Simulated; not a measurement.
# Be4Sn8, PBE with spin-orbit coupling: a self-consistent calculation at fixed positions

Program: an electronic-structure code (development build), plane waves with its own PAW datasets. The cell is a known structure type with other elements put in, then strained and with its atoms displaced. It was generated, and needn't be a real material.

## Input

Lengths are in Å, energies in eV and positions fractional. Keys for the starting density, mixing and convergence are left out.

```yaml
crystal:
  lattice:
    - [0.033222, 5.458335, 0.096219]
    - [-0.308559, -2.565342, 9.15856]
    - [4.588792, 2.758041, -0.100915]
  atoms:
    - { symbol: Be, position: [0.132079, 0.27514, 0.018599] }
    - { symbol: Be, position: [0.884465, 0.736592, 0.000936] }
    - { symbol: Be, position: [0.138295, 0.255776, 0.494046] }
    - { symbol: Be, position: [0.390676, 0.739413, 0.501005] }
    - { symbol: Sn, position: [0.407594, 0.838882, 0.042137] }
    - { symbol: Sn, position: [0.594062, 0.173339, 0.993455] }
    - { symbol: Sn, position: [0.839102, 0.651119, 0.49349] }
    - { symbol: Sn, position: [0.686986, 0.345606, 0.466635] }
    - { symbol: Sn, position: [0.833163, 0.000362, 0.331865] }
    - { symbol: Sn, position: [0.162728, 0.992807, 0.671294] }
    - { symbol: Sn, position: [0.411453, 0.501785, 0.166822] }
    - { symbol: Sn, position: [0.092024, 0.495411, 0.828856] }
kpoints:
  mp_grid: { grid: [4, 2, 4], shift: [0.0, 0.5, 0.0] }
magnetization:
  noncollinear: true
  spin_orbit: true
scf:
  occupations: { method: fermi_dirac, width: 0.0236 }
hamiltonian:
  pseudopotentials: { kind: paw_fr }
  xc: pbe
basis:
  ecutwfc: 420
```

## Result

- Free energy: -48576.7622 eV per cell, -4048.0635 eV per atom (its zero depends on the PAW datasets)
- Energy extrapolated to zero smearing: -48576.7560 eV per cell
- Valence electrons: 120
- k-points at the start of the run: 16
- Spin: spinor wavefunctions, with every site's spin moment under 0.01 μB

Electrons near each atom are the smooth valence density's integral over a sphere (radii in Å: Be 1.31, Sn 1.40). The spheres may overlap, only waves up to 11 Å⁻¹ are summed, and the values aren't ionic charges.

| Atom | Electrons |
|---|---|
| Be 1 | 1.75 |
| Be 2 | 1.67 |
| Be 3 | 1.68 |
| Be 4 | 1.69 |
| Sn 5 | 12.24 |
| Sn 6 | 12.26 |
| Sn 7 | 12.31 |
| Sn 8 | 12.34 |
| Sn 9 | 12.24 |
| Sn 10 | 12.24 |
| Sn 11 | 12.34 |
| Sn 12 | 12.34 |

Long-wave Fourier components of the smooth valence density, as its integral over the cell times exp(-iG·r), in electrons:

| h k l | d, Å | Re | Im |
|---|---|---|---|
| 0 1 0 | 9.188 | -2.62 | -0.31 |
| 0 2 0 | 4.594 | 20.2 | 2.08 |
| 1 0 0 | 4.582 | -4.00 | 6.01 |
| 1 -1 1 | 4.567 | -5.50 | 9.26 |
| 0 0 1 | 4.565 | -0.07 | -4.97 |
| 1 0 1 | 4.562 | -6.05 | -4.25 |
| 1 -1 0 | 4.445 | -8.50 | -6.01 |
| 0 1 -1 | 4.197 | 0.59 | -1.23 |
| 0 1 1 | 3.987 | 2.51 | -0.80 |
| 1 1 0 | 3.825 | 9.89 | 6.75 |
| 1 -2 1 | 3.739 | 11.0 | 2.87 |
| 1 1 1 | 3.731 | 6.34 | -6.59 |
| 1 -2 0 | 3.597 | 6.38 | -7.66 |
| 0 2 -1 | 3.348 | -5.13 | -1.23 |

This state isn't known to be the ground state.
